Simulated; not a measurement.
# Yb4Rh4Al3, a composed functional: a self-consistent calculation at fixed positions

Program: an electronic-structure code (development build), plane waves with its own PAW datasets. The cell is a crystal's, with a point defect. It was generated, and needn't be a real material.

## Input

Lengths are in Å, energies in eV and positions fractional. Keys for the starting density, mixing and convergence are left out.

```yaml
crystal:
  lattice:
    - [6.835915, 0.005203, -0.01062]
    - [0.003175, 4.199886, 0.01883]
    - [-0.012398, 0.036021, 7.995499]
  atoms:
    - { symbol: Yb, position: [0.030185, 0.218496, 0.687973] }
    - { symbol: Yb, position: [0.456537, 0.745057, 0.171099] }
    - { symbol: Yb, position: [0.539397, 0.255866, 0.822559] }
    - { symbol: Yb, position: [0.957967, 0.751245, 0.325039] }
    - { symbol: Rh, position: [0.254055, 0.25942, 0.37521] }
    - { symbol: Rh, position: [0.237616, 0.751578, 0.874444] }
    - { symbol: Rh, position: [0.749481, 0.251845, 0.121611] }
    - { symbol: Rh, position: [0.733787, 0.746684, 0.621534] }
    - { symbol: Al, position: [0.130451, 0.253465, 0.068502] }
    - { symbol: Al, position: [0.352922, 0.76688, 0.5499] }
    - { symbol: Al, position: [0.868531, 0.743195, 0.934978] }
kpoints:
  mp_grid: { grid: [3, 4, 3], shift: [0.5, 0.0, 0.5] }
magnetization:
  spin_polarized: false
scf:
  occupations: { method: fermi_dirac }
  lower_state_search: "off"
hamiltonian:
  pseudopotentials: { kind: paw }
  xc: { exchange: { slater: 0.85, pbe: 0.15 }, correlation: pbe }
basis:
  ecutwfc: 420
```

## Result

- Free energy: -80645.4337 eV per cell, -7331.4031 eV per atom (its zero depends on the PAW datasets)
- Energy extrapolated to zero smearing: -80645.1184 eV per cell
- Valence electrons: 173
- k-points at the start of the run: 19
- Spin: not polarised

Electrons near each atom are the smooth valence density's integral over a sphere (radii in Å: Yb 1.40, Rh 1.40, Al 1.40). The spheres may overlap, only waves up to 11 Å⁻¹ are summed, and the values aren't ionic charges.

| Atom | Electrons |
|---|---|
| Yb 1 | 22.12 |
| Yb 2 | 22.10 |
| Yb 3 | 22.09 |
| Yb 4 | 22.08 |
| Rh 5 | 16.25 |
| Rh 6 | 16.32 |
| Rh 7 | 16.24 |
| Rh 8 | 16.17 |
| Al 9 | 2.15 |
| Al 10 | 2.09 |
| Al 11 | 2.16 |

Long-wave Fourier components of the smooth valence density, as its integral over the cell times exp(-iG·r), in electrons:

| h k l | d, Å | Re | Im |
|---|---|---|---|
| 0 0 1 | 7.995 | 3.86 | 1.94 |
| 1 0 0 | 6.836 | 1.19 | -0.70 |
| 1 0 -1 | 5.204 | -28.1 | -0.16 |
| 1 0 1 | 5.188 | -31.4 | 0.31 |
| 0 1 0 | 4.200 | 1.61 | 1.59 |
| 0 0 2 | 3.998 | -42.9 | 0.48 |
| 0 1 1 | 3.732 | 28.0 | 1.57 |
| 0 1 -1 | 3.704 | -30.9 | -5.76 |
| 1 1 0 | 3.581 | 5.49 | -0.82 |
| 1 -1 0 | 3.576 | 4.01 | -0.26 |
| 1 0 -2 | 3.455 | -35.1 | -4.17 |
| 1 0 2 | 3.446 | 30.3 | 4.67 |
| 2 0 0 | 3.418 | 14.8 | 0.09 |
| 1 -1 -1 | 3.276 | -40.2 | -1.86 |

This state isn't known to be the ground state.
